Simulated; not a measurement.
# MnCoS4Ni2, LDA: a self-consistent calculation at fixed positions

Program: an electronic-structure code (development build), plane waves with its own PAW datasets. The cell is a known structure type with other elements put in, at an estimated volume. It was generated, and needn't be a real material.

## Input

Lengths are in Å, energies in eV and positions fractional. Keys for the starting density, mixing and convergence are left out.

```yaml
crystal:
  lattice:
    - [0.0, 5.23137859, 0.0]
    - [5.23137859, 0.0, 0.0]
    - [2.6156898, 2.6156898, -5.23031212]
  atoms:
    - { symbol: Mn, position: [0.5, 0.5, 0.0], spin: 4.5, spin_axis: [0.4083, 0.4083, -0.81644] }
    - { symbol: Co, position: [0.0, 0.0, 0.0], spin: -3, spin_axis: [0.4083, 0.4083, -0.81644] }
    - { symbol: S, position: [0.3753, 0.3753, 0.7336] }
    - { symbol: S, position: [0.6247, 0.1089, 0.2664] }
    - { symbol: S, position: [0.8911, 0.8911, 0.7336] }
    - { symbol: S, position: [0.1089, 0.6247, 0.2664] }
    - { symbol: Ni, position: [0.75, 0.25, 0.5], spin: 2, spin_axis: [0.4083, 0.4083, -0.81644] }
    - { symbol: Ni, position: [0.25, 0.75, 0.5], spin: -2, spin_axis: [0.4083, 0.4083, -0.81644] }
kpoints:
  mp_grid: { grid: [4, 4, 4], shift: [0.0, 0.0, 0.5] }
magnetization:
  noncollinear: true
  spin_orbit: false
scf:
  occupations: { method: fermi_dirac }
hamiltonian:
  pseudopotentials: { kind: paw }
  xc: lda
basis:
  ecutwfc: 420
```

## Result

- Free energy: -23931.2577 eV per cell, -2991.4072 eV per atom (its zero depends on the PAW datasets)
- Energy extrapolated to zero smearing: -23931.1201 eV per cell
- Valence electrons: 92
- k-points at the start of the run: 12
- Spin: spinor wavefunctions
- Total spin moment of the cell: about (0.6, 0.6, -1.1) μB

Electrons near each atom are the smooth valence density's integral over a sphere (radii in Å: Mn 1.40, Co 1.39, S 1.32, Ni 1.38). The spheres may overlap, only waves up to 11 Å⁻¹ are summed, and the values aren't ionic charges. The spin moments are the program's own, under a smooth weight round each atom that overlaps its neighbours', so an atom can show some of a neighbour's spin and they needn't add up to the total.

| Atom | Electrons | Spin moment (x, y, z), μB |
|---|---|---|
| Mn 1 | 14.36 | 1.32, 1.32, -2.64 |
| Co 2 | 16.72 | -0.63, -0.63, 1.25 |
| S 3 | 5.47 | -0.02, -0.02, 0.04 |
| S 4 | 5.47 | -0.02, -0.02, 0.04 |
| S 5 | 5.47 | -0.02, -0.02, 0.04 |
| S 6 | 5.47 | -0.02, -0.02, 0.04 |
| Ni 7 | 17.94 | -0.07, -0.07, 0.14 |
| Ni 8 | 17.94 | -0.07, -0.07, 0.14 |

Long-wave Fourier components of the smooth valence density, as its integral over the cell times exp(-iG·r), in electrons:

| h k l | d, Å | Re | Im |
|---|---|---|---|
| 0 0 1 | 5.230 | -6.14 | 0.00 |
| 0 1 0 | 4.679 | 2.76 | 0.00 |
| 0 1 1 | 4.679 | 2.76 | 0.00 |
| 1 0 0 | 4.679 | 2.76 | 0.00 |
| 1 0 1 | 4.679 | 2.76 | 0.00 |
| 1 1 1 | 3.699 | -4.29 | 0.00 |
| 1 -1 0 | 3.699 | -4.29 | 0.00 |
| 1 1 0 | 3.020 | 50.1 | 10.4 |
| 1 1 2 | 3.020 | 50.1 | -10.4 |
| 1 -1 1 | 3.020 | 50.1 | 10.4 |
| 1 -1 -1 | 3.020 | 50.1 | -10.4 |
| 0 1 2 | 2.901 | 1.81 | 0.00 |
| 0 1 -1 | 2.901 | 1.81 | 0.00 |
| 1 0 2 | 2.901 | 1.81 | 0.00 |

This state isn't known to be the ground state.
